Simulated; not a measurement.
# Ce2P2, PBE: a self-consistent calculation at fixed positions

Program: an electronic-structure code (development build), plane waves with its own PAW datasets. The cell is strained, with displaced atoms. It was generated, and needn't be a real material.

## Input

Lengths are in Å, energies in eV and positions fractional. Keys for the starting density, mixing and convergence are left out.

```yaml
crystal:
  lattice:
    - [-3.010959, 5.854852, 2.787167]
    - [2.957052, -0.096346, 2.925952]
    - [2.928132, 2.919726, -0.067426]
  atoms:
    - { symbol: Ce, position: [0.996745, 0.034715, 0.997035] }
    - { symbol: Ce, position: [0.503803, 0.440979, 0.005579] }
    - { symbol: P, position: [0.277586, 0.753531, 0.411063] }
    - { symbol: P, position: [0.774947, 0.309065, 0.423435] }
kpoints:
  mp_grid: { grid: [3, 5, 5], shift: [0.0, 0.5, 0.5] }
magnetization:
  spin_polarized: false
scf:
  occupations: { method: fermi_dirac }
  lower_state_search: "off"
hamiltonian:
  pseudopotentials: { kind: paw }
  xc: pbe
basis:
  ecutwfc: 420
```

## Result

- Free energy: -14668.0958 eV per cell, -3667.0239 eV per atom (its zero depends on the PAW datasets)
- Energy extrapolated to zero smearing: -14667.8895 eV per cell
- Valence electrons: 34
- k-points at the start of the run: 38
- Spin: not polarised

Electrons near each atom are the smooth valence density's integral over a sphere (radii in Å: Ce 1.40, P 1.39). The spheres may overlap, only waves up to 11 Å⁻¹ are summed, and the values aren't ionic charges.

| Atom | Electrons |
|---|---|
| Ce 1 | 9.33 |
| Ce 2 | 9.34 |
| P 3 | 4.59 |
| P 4 | 4.63 |

Long-wave Fourier components of the smooth valence density, as the integral over the cell of the density times exp(-iG·r), in electrons:

| h k l | d, Å | Re | Im |
|---|---|---|---|
| 1 0 0 | 6.729 | -0.07 | 0.44 |
| 0 1 0 | 3.583 | -0.62 | -3.27 |
| 1 0 1 | 3.578 | -0.14 | 0.54 |
| 0 1 1 | 3.527 | 1.22 | -2.74 |
| 1 -1 0 | 3.473 | 5.94 | -1.01 |
| 0 0 1 | 3.428 | 7.03 | -2.52 |
| 2 0 0 | 3.365 | 6.50 | 1.51 |
| 1 1 1 | 3.324 | 5.98 | -0.02 |
| 1 -1 -1 | 2.956 | 11.5 | -2.26 |
| 2 0 1 | 2.945 | 12.2 | 0.59 |
| 1 1 0 | 2.923 | 11.5 | -0.64 |
| 2 -1 0 | 2.751 | 0.76 | 2.53 |
| 1 0 -1 | 2.709 | 0.10 | -0.13 |
| 2 1 1 | 2.628 | -0.38 | -1.59 |

This state isn't known to be the ground state. Spin polarisation was switched off, and a magnetic state may lie much lower.
